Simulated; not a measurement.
# PbTiO3, PBE: a self-consistent calculation at fixed positions

Program: an electronic-structure code (development build), plane waves with its own PAW datasets. The cell is strained, with displaced atoms. It was generated, and needn't be a real material.

## Input

Lengths are in Å, energies in eV and positions fractional. Keys for the starting density, mixing and convergence are left out.

```yaml
crystal:
  lattice:
    - [3.930345, -0.033962, -0.017704]
    - [-0.033962, 3.91899, -0.069274]
    - [-0.017704, -0.069274, 3.832222]
  atoms:
    - { symbol: Pb, position: [0.964751, 0.984678, 0.007933] }
    - { symbol: Ti, position: [0.517531, 0.521132, 0.483744] }
    - { symbol: O, position: [0.020179, 0.494968, 0.497874] }
    - { symbol: O, position: [0.514403, 0.974321, 0.48599] }
    - { symbol: O, position: [0.504942, 0.516398, 0.013313] }
kpoints:
  mp_grid: { grid: [5, 5, 5], shift: [0.5, 0.5, 0.0] }
magnetization:
  spin_polarized: false
scf:
  occupations: { method: fermi_dirac }
  lower_state_search: "off"
hamiltonian:
  pseudopotentials: { kind: paw }
  xc: pbe
basis:
  ecutwfc: 420
```

## Result

- Free energy: -16111.8733 eV per cell, -3222.3747 eV per atom (its zero depends on the PAW datasets)
- Energy extrapolated to zero smearing: -16111.8733 eV per cell
- Valence electrons: 44
- k-points at the start of the run: 63
- Spin: not polarised

Electrons near each atom are the smooth valence density's integral over a sphere (radii in Å: Pb 1.40, Ti 1.40, O 0.95). The spheres may overlap, only waves up to 11 Å⁻¹ are summed, and the values aren't ionic charges.

| Atom | Electrons |
|---|---|
| Pb 1 | 11.84 |
| Ti 2 | 12.44 |
| O 3 | 5.71 |
| O 4 | 5.76 |
| O 5 | 5.76 |

Long-wave Fourier components of the smooth valence density, as the integral over the cell of the density times exp(-iG·r), in electrons:

| h k l | d, Å | Re | Im |
|---|---|---|---|
| 1 0 0 | 3.930 | -4.54 | 2.94 |
| 0 1 0 | 3.917 | -4.40 | 3.23 |
| 0 0 1 | 3.830 | -4.34 | -2.27 |
| 1 -1 0 | 2.799 | 9.55 | 3.10 |
| 0 1 -1 | 2.789 | 9.12 | -0.80 |
| 1 0 -1 | 2.756 | 8.83 | -0.02 |
| 1 1 0 | 2.750 | 8.70 | -0.01 |
| 1 0 1 | 2.730 | 9.12 | 2.05 |
| 0 1 1 | 2.691 | 9.21 | 0.03 |
| 1 -1 1 | 2.280 | 10.4 | -1.49 |
| 1 1 -1 | 2.268 | 10.4 | 3.18 |
| 1 -1 -1 | 2.240 | 9.87 | 0.09 |
| 1 1 1 | 2.201 | 9.72 | 1.60 |
| 2 0 0 | 1.965 | 17.1 | -0.72 |

This state isn't known to be the ground state.
